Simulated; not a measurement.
# Ba3Ru3C9, PBE: a self-consistent calculation at fixed positions

Program: an electronic-structure code (development build), plane waves with its own PAW datasets. The cell is a known structure type with other elements put in, at an estimated volume. It was generated, and needn't be a real material.

## Input

Lengths are in Å, energies in eV and positions fractional. Keys for the starting density, mixing and convergence are left out.

```yaml
crystal:
  lattice:
    - [2.820393, 4.885061, 0.0]
    - [-2.820393, 4.885061, 0.0]
    - [0.0, -3.256707, 7.063478]
  atoms:
    - { symbol: Ba, position: [0.0, 0.0, 0.0] }
    - { symbol: Ru, position: [0.5, 0.5, 0.5] }
    - { symbol: Ba, position: [0.218, 0.218, 0.654] }
    - { symbol: Ba, position: [0.782, 0.782, 0.346] }
    - { symbol: C, position: [0.5, 0.5, 0.0] }
    - { symbol: C, position: [0.0, 0.5, 0.0] }
    - { symbol: C, position: [0.5, 0.0, 0.0] }
    - { symbol: Ru, position: [0.367, 0.367, 0.101] }
    - { symbol: Ru, position: [0.633, 0.633, 0.899] }
    - { symbol: C, position: [0.7335, 0.1995, 0.6665] }
    - { symbol: C, position: [0.7335, 0.7335, 0.6665] }
    - { symbol: C, position: [0.1995, 0.7335, 0.6665] }
    - { symbol: C, position: [0.2665, 0.8005, 0.3335] }
    - { symbol: C, position: [0.8005, 0.2665, 0.3335] }
    - { symbol: C, position: [0.2665, 0.2665, 0.3335] }
kpoints:
  mp_grid: { grid: [4, 4, 3], shift: [0.0, 0.0, 0.0] }
magnetization:
  spin_polarized: false
scf:
  occupations: { method: tetrahedron }
  lower_state_search: "off"
hamiltonian:
  pseudopotentials: { kind: paw }
  xc: pbe
total_charge: 1
basis:
  ecutwfc: 420
```

## Result

- Free energy: -37734.8609 eV per cell, -2515.6574 eV per atom (its zero depends on the PAW datasets)
- Valence electrons: 113
- k-points at the start of the run: 17
- Spin: not polarised

Electrons near each atom are the smooth valence density's integral over a sphere (radii in Å: Ba 1.40, Ru 1.40, C 1.06). The spheres may overlap, only waves up to 11 Å⁻¹ are summed, and the values aren't ionic charges.

| Atom | Electrons |
|---|---|
| Ba 1 | 7.56 |
| Ru 2 | 15.69 |
| Ba 3 | 7.54 |
| Ba 4 | 7.54 |
| C 5 | 4.20 |
| C 6 | 4.20 |
| C 7 | 4.20 |
| Ru 8 | 16.50 |
| Ru 9 | 16.50 |
| C 10 | 3.39 |
| C 11 | 3.39 |
| C 12 | 3.39 |
| C 13 | 3.39 |
| C 14 | 3.39 |
| C 15 | 3.39 |

Long-wave Fourier components of the smooth valence density, as its integral over the cell times exp(-iG·r), in electrons:

| h k l | d, Å | Re | Im |
|---|---|---|---|
| 0 0 1 | 7.064 | 7.69 | 0.00 |
| 1 1 -1 | 4.760 | -23.5 | 0.00 |
| 0 1 0 | 4.760 | -23.5 | 0.00 |
| 1 0 0 | 4.760 | -23.5 | 0.00 |
| 1 1 0 | 4.436 | 7.03 | 0.00 |
| 0 1 -1 | 4.436 | 7.03 | 0.00 |
| 1 0 -1 | 4.436 | 7.03 | 0.00 |
| 0 1 1 | 3.591 | -7.41 | 0.00 |
| 1 0 1 | 3.591 | -7.41 | 0.00 |
| 1 1 -2 | 3.591 | -7.41 | 0.00 |
| 0 0 2 | 3.532 | 18.9 | 0.00 |
| 1 1 1 | 3.201 | 3.31 | 0.00 |
| 0 1 -2 | 3.201 | 3.30 | 0.00 |
| 1 0 -2 | 3.201 | 3.30 | 0.00 |

This state isn't known to be the ground state.
